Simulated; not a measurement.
# Hg2F4, r2SCAN: a self-consistent calculation at fixed positions

Program: an electronic-structure code (development build), plane waves with its own PAW datasets. The cell is a known structure type with other elements put in, at an estimated volume. It was generated, and needn't be a real material.

## Input

Lengths are in Å, energies in eV and positions fractional. Keys for the starting density, mixing and convergence are left out.

```yaml
crystal:
  lattice:
    - [3.734811, 0.0, 0.0]
    - [0.0, 5.156952, 0.0]
    - [0.607852, 0.0, 5.18158]
  atoms:
    - { symbol: Hg, position: [0.0, 0.0, 0.0] }
    - { symbol: Hg, position: [0.5, 0.5, 0.5] }
    - { symbol: F, position: [0.9607, 0.2968, 0.2951] }
    - { symbol: F, position: [0.5393, 0.7968, 0.2049] }
    - { symbol: F, position: [0.0393, 0.7032, 0.7049] }
    - { symbol: F, position: [0.4607, 0.2032, 0.7951] }
kpoints:
  mp_grid: { grid: [5, 4, 4], shift: [0.5, 0.0, 0.0] }
magnetization:
  spin_polarized: false
scf:
  occupations: { method: fermi_dirac, width: 0.0148 }
  lower_state_search: "off"
hamiltonian:
  pseudopotentials: { kind: paw }
  xc: r2scan
basis:
  ecutwfc: 500
```

## Result

- Free energy: -30892.1267 eV per cell, -5148.6878 eV per atom (its zero depends on the PAW datasets)
- Energy extrapolated to zero smearing: -30892.1267 eV per cell
- Valence electrons: 68
- k-points at the start of the run: 33
- Spin: not polarised

Electrons near each atom are the smooth valence density's integral over a sphere (radii in Å: Hg 1.40, F 0.96). The spheres may overlap, only waves up to 11 Å⁻¹ are summed, and the values aren't ionic charges.

| Atom | Electrons |
|---|---|
| Hg 1 | 18.44 |
| Hg 2 | 18.44 |
| F 3 | 6.70 |
| F 4 | 6.70 |
| F 5 | 6.70 |
| F 6 | 6.70 |

Long-wave Fourier components of the smooth valence density, as its integral over the cell times exp(-iG·r), in electrons:

| h k l | d, Å | Re | Im |
|---|---|---|---|
| 0 1 1 | 3.655 | 30.4 | 0.00 |
| 0 1 -1 | 3.655 | 30.4 | 0.00 |
| 1 0 1 | 3.198 | 25.3 | 0.00 |
| 1 1 0 | 3.011 | 18.9 | 0.00 |
| 1 -1 0 | 3.011 | 18.9 | 0.00 |
| 1 0 -1 | 2.862 | 13.3 | 0.00 |
| 1 1 1 | 2.718 | -19.8 | 0.00 |
| 1 -1 1 | 2.718 | 19.8 | 0.00 |
| 0 0 2 | 2.591 | 5.06 | 0.00 |
| 0 2 0 | 2.579 | 5.25 | 0.00 |
| 1 1 -1 | 2.503 | 16.2 | 0.00 |
| 1 -1 -1 | 2.503 | -16.2 | 0.00 |
| 0 1 2 | 2.315 | 9.54 | 0.00 |
| 0 1 -2 | 2.315 | -9.54 | 0.00 |

This state isn't known to be the ground state.
